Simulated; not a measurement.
# SnCs2Cl6, a composed functional: a self-consistent calculation at fixed positions

Program: an electronic-structure code (development build), plane waves with its own PAW datasets. The cell is a slab in vacuum. It was generated, and needn't be a real material.

## Input

Lengths are in Å, energies in eV and positions fractional. Keys for the starting density, mixing and convergence are left out.

```yaml
crystal:
  lattice:
    - [7.102702, 0.0, 0.0]
    - [-3.634813, -6.285665, 0.0]
    - [0.0, 0.0, 15.060183]
  atoms:
    - { symbol: Sn, position: [0.253704, 0.664486, 0.342509] }
    - { symbol: Cs, position: [0.293028, 0.6705, 0.057066] }
    - { symbol: Cs, position: [0.945452, 0.034688, 0.248528] }
    - { symbol: Cl, position: [0.274623, 0.196731, 0.038989] }
    - { symbol: Cl, position: [0.808684, 0.201079, 0.052612] }
    - { symbol: Cl, position: [0.977384, 0.54989, 0.241807] }
    - { symbol: Cl, position: [0.434385, 0.510497, 0.255028] }
    - { symbol: Cl, position: [0.422291, 0.987345, 0.237298] }
    - { symbol: Cl, position: [0.75935, 0.706044, 0.035691] }
kpoints:
  mp_grid: { grid: [3, 3, 1], shift: [0.5, 0.5, 0.0] }
magnetization:
  spin_polarized: false
scf:
  occupations: { method: fermi_dirac }
  lower_state_search: "off"
hamiltonian:
  pseudopotentials: { kind: paw }
  xc:
    exchange: { pbe: { weight: 1.0, kappa: 1.255, mu: 0.1527 } }
    correlation: pbe
basis:
  ecutwfc: 420
```

## Result

- Free energy: -23592.4125 eV per cell, -2621.3792 eV per atom (its zero depends on the PAW datasets)
- Energy extrapolated to zero smearing: -23592.2607 eV per cell
- Valence electrons: 74
- k-points at the start of the run: 5
- Spin: not polarised

Electrons near each atom are the smooth valence density's integral over a sphere (radii in Å: Sn 1.40, Cs 1.40, Cl 1.28). The spheres may overlap, only waves up to 11 Å⁻¹ are summed, and the values aren't ionic charges.

| Atom | Electrons |
|---|---|
| Sn 1 | 12.25 |
| Cs 2 | 6.70 |
| Cs 3 | 6.69 |
| Cl 4 | 5.96 |
| Cl 5 | 5.98 |
| Cl 6 | 6.28 |
| Cl 7 | 6.20 |
| Cl 8 | 6.18 |
| Cl 9 | 5.99 |

Long-wave Fourier components of the smooth valence density, as the integral over the cell of the density times exp(-iG·r), in electrons:

| h k l | d, Å | Re | Im |
|---|---|---|---|
| 0 0 1 | 15.060 | 21.2 | -48.7 |
| 0 0 2 | 7.530 | -9.38 | -4.41 |
| 0 1 0 | 6.286 | -6.40 | 11.7 |
| 1 -1 0 | 6.219 | -8.50 | 11.1 |
| 1 0 0 | 6.149 | 0.76 | -14.7 |
| 0 1 1 | 5.801 | 12.6 | -0.57 |
| 0 1 -1 | 5.801 | -6.85 | -10.1 |
| 1 -1 1 | 5.748 | 14.5 | 8.26 |
| 1 -1 -1 | 5.748 | -1.50 | -9.57 |
| 1 0 1 | 5.692 | -12.1 | 5.03 |
| 1 0 -1 | 5.692 | 12.5 | 6.69 |
| 0 0 3 | 5.020 | 23.3 | 3.52 |
| 0 1 2 | 4.825 | -7.02 | -10.4 |
| 0 1 -2 | 4.825 | 9.67 | 0.31 |

This state isn't known to be the ground state.
